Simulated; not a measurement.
# Ba2HgBi2F2, PBE: a self-consistent calculation at fixed positions

Program: an electronic-structure code (development build), plane waves with its own PAW datasets. The cell is a crystal's, with a point defect. It was generated, and needn't be a real material.

## Input

Lengths are in Å, energies in eV and positions fractional. Keys for the starting density, mixing and convergence are left out.

```yaml
crystal:
  lattice:
    - [4.658933, -0.06136, -0.062571]
    - [-0.06136, 4.698013, -0.081457]
    - [-0.13309, -0.17326, 10.064383]
  atoms:
    - { symbol: Ba, position: [0.2357, 0.244996, 0.356384] }
    - { symbol: Ba, position: [0.679039, 0.770089, 0.63877] }
    - { symbol: Hg, position: [0.298512, 0.726611, 0.99398] }
    - { symbol: Bi, position: [0.328712, 0.258569, 0.817081] }
    - { symbol: Bi, position: [0.761586, 0.663065, 0.17552] }
    - { symbol: F, position: [0.310918, 0.743013, 0.51641] }
    - { symbol: F, position: [0.740337, 0.239239, 0.510112] }
kpoints:
  mp_grid: { grid: [4, 4, 2], shift: [0.0, 0.5, 0.5] }
magnetization:
  spin_polarized: false
scf:
  occupations: { method: fermi_dirac }
  lower_state_search: "off"
hamiltonian:
  pseudopotentials: { kind: paw }
  xc: pbe
basis:
  ecutwfc: 420
```

## Result

- Free energy: -52127.9045 eV per cell, -7446.8435 eV per atom (its zero depends on the PAW datasets)
- Energy extrapolated to zero smearing: -52127.8167 eV per cell
- Valence electrons: 84
- k-points at the start of the run: 16
- Spin: not polarised

Electrons near each atom are the smooth valence density's integral over a sphere (radii in Å: Ba 1.40, Hg 1.40, Bi 1.40, F 0.96). The spheres may overlap, only waves up to 11 Å⁻¹ are summed, and the values aren't ionic charges.

| Atom | Electrons |
|---|---|
| Ba 1 | 7.32 |
| Ba 2 | 7.53 |
| Hg 3 | 18.58 |
| Bi 4 | 12.86 |
| Bi 5 | 12.85 |
| F 6 | 6.76 |
| F 7 | 6.68 |

Long-wave Fourier components of the smooth valence density, as its integral over the cell times exp(-iG·r), in electrons:

| h k l | d, Å | Re | Im |
|---|---|---|---|
| 0 0 1 | 10.057 | 6.32 | 2.02 |
| 0 0 2 | 5.029 | 12.1 | -1.72 |
| 0 1 0 | 4.695 | -7.71 | 14.4 |
| 1 0 0 | 4.656 | -14.2 | -14.0 |
| 0 1 -1 | 4.312 | -14.2 | 10.4 |
| 1 0 -1 | 4.270 | -13.0 | -6.28 |
| 0 1 1 | 4.198 | 2.79 | 19.7 |
| 1 0 1 | 4.182 | 8.21 | -22.0 |
| 0 1 -2 | 3.493 | -19.9 | 12.5 |
| 1 0 -2 | 3.464 | -25.9 | -11.2 |
| 0 1 2 | 3.373 | 21.4 | 17.8 |
| 1 0 2 | 3.371 | 17.4 | -13.5 |
| 0 0 3 | 3.352 | -7.46 | 3.58 |
| 1 -1 0 | 3.351 | -0.68 | 2.00 |

This state isn't known to be the ground state.
